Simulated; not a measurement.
# C8La4B8, BLYP: a self-consistent calculation at fixed positions

Program: an electronic-structure code (development build), plane waves with its own PAW datasets. The cell is disordered. It was generated, and needn't be a real material.

## Input

Lengths are in Å, energies in eV and positions fractional. Keys for the starting density, mixing and convergence are left out.

```yaml
crystal:
  lattice:
    - [5.357684, -1.203817, -0.139693]
    - [-0.243737, 6.773554, -0.159111]
    - [-1.747358, -0.380858, 6.87044]
  atoms:
    - { symbol: C, position: [0.703191, 0.205425, 0.059334] }
    - { symbol: C, position: [0.174583, 0.007424, 0.333218] }
    - { symbol: C, position: [0.540076, 0.371345, 0.212086] }
    - { symbol: C, position: [0.88025, 0.606769, 0.62864] }
    - { symbol: C, position: [0.019983, 0.208053, 0.300763] }
    - { symbol: C, position: [0.480312, 0.679972, 0.192059] }
    - { symbol: C, position: [0.847227, 0.85426, 0.278141] }
    - { symbol: C, position: [0.203275, 0.700687, 0.275139] }
    - { symbol: La, position: [0.779336, 0.582617, 0.98572] }
    - { symbol: La, position: [0.611259, 0.951923, 0.523587] }
    - { symbol: La, position: [0.332021, 0.867446, 0.896133] }
    - { symbol: La, position: [0.140097, 0.318956, 0.807624] }
    - { symbol: B, position: [0.131438, 0.452172, 0.4653] }
    - { symbol: B, position: [0.889632, 0.958826, 0.8884] }
    - { symbol: B, position: [0.450916, 0.526135, 0.391642] }
    - { symbol: B, position: [0.926007, 0.630717, 0.383039] }
    - { symbol: B, position: [0.44652, 0.599432, 0.650874] }
    - { symbol: B, position: [0.232966, 0.15316, 0.134594] }
    - { symbol: B, position: [0.534359, 0.324582, 0.656458] }
    - { symbol: B, position: [0.146662, 0.425391, 0.179231] }
kpoints:
  mp_grid: { grid: [4, 3, 3], shift: [0.5, 0.0, 0.5] }
magnetization:
  spin_polarized: false
scf:
  occupations: { method: fermi_dirac }
  lower_state_search: "off"
hamiltonian:
  pseudopotentials: { kind: paw }
  xc: blyp
basis:
  ecutwfc: 420
```

## Result

- Free energy: -28311.3553 eV per cell, -1415.5678 eV per atom (its zero depends on the PAW datasets)
- Energy extrapolated to zero smearing: -28311.2053 eV per cell
- Valence electrons: 100
- k-points at the start of the run: 18
- Spin: not polarised

Electrons near each atom are the smooth valence density's integral over a sphere (radii in Å: C 1.06, La 1.40, B 1.15). The spheres may overlap, only waves up to 11 Å⁻¹ are summed, and the values aren't ionic charges.

| Atom | Electrons |
|---|---|
| C 1 | 3.34 |
| C 2 | 3.67 |
| C 3 | 3.57 |
| C 4 | 3.44 |
| C 5 | 3.68 |
| C 6 | 3.69 |
| C 7 | 3.68 |
| C 8 | 3.76 |
| La 9 | 8.60 |
| La 10 | 8.42 |
| La 11 | 8.39 |
| La 12 | 8.47 |
| B 13 | 2.98 |
| B 14 | 2.55 |
| B 15 | 3.10 |
| B 16 | 2.90 |
| B 17 | 2.96 |
| B 18 | 2.86 |
| B 19 | 2.47 |
| B 20 | 3.04 |

Long-wave Fourier components of the smooth valence density, as its integral over the cell times exp(-iG·r), in electrons:

| h k l | d, Å | Re | Im |
|---|---|---|---|
| 0 0 1 | 6.800 | 4.60 | -5.62 |
| 0 1 0 | 6.493 | -5.46 | 5.69 |
| 1 0 0 | 5.101 | -0.32 | -2.02 |
| 0 1 -1 | 5.065 | -4.57 | -1.99 |
| 1 0 -1 | 4.772 | 1.97 | 0.77 |
| 1 -1 0 | 4.702 | 2.15 | 3.99 |
| 0 1 1 | 4.398 | -0.78 | -2.27 |
| 1 -1 -1 | 4.185 | 1.52 | -3.29 |
| 1 0 1 | 3.623 | 0.87 | -1.65 |
| 1 -1 1 | 3.613 | -1.42 | -10.0 |
| 1 1 -1 | 3.576 | 1.58 | -1.14 |
| 1 1 0 | 3.557 | -5.99 | -5.25 |
| 0 0 2 | 3.400 | -3.62 | 5.21 |
| 1 0 -2 | 3.285 | -13.7 | 2.93 |

This state isn't known to be the ground state.
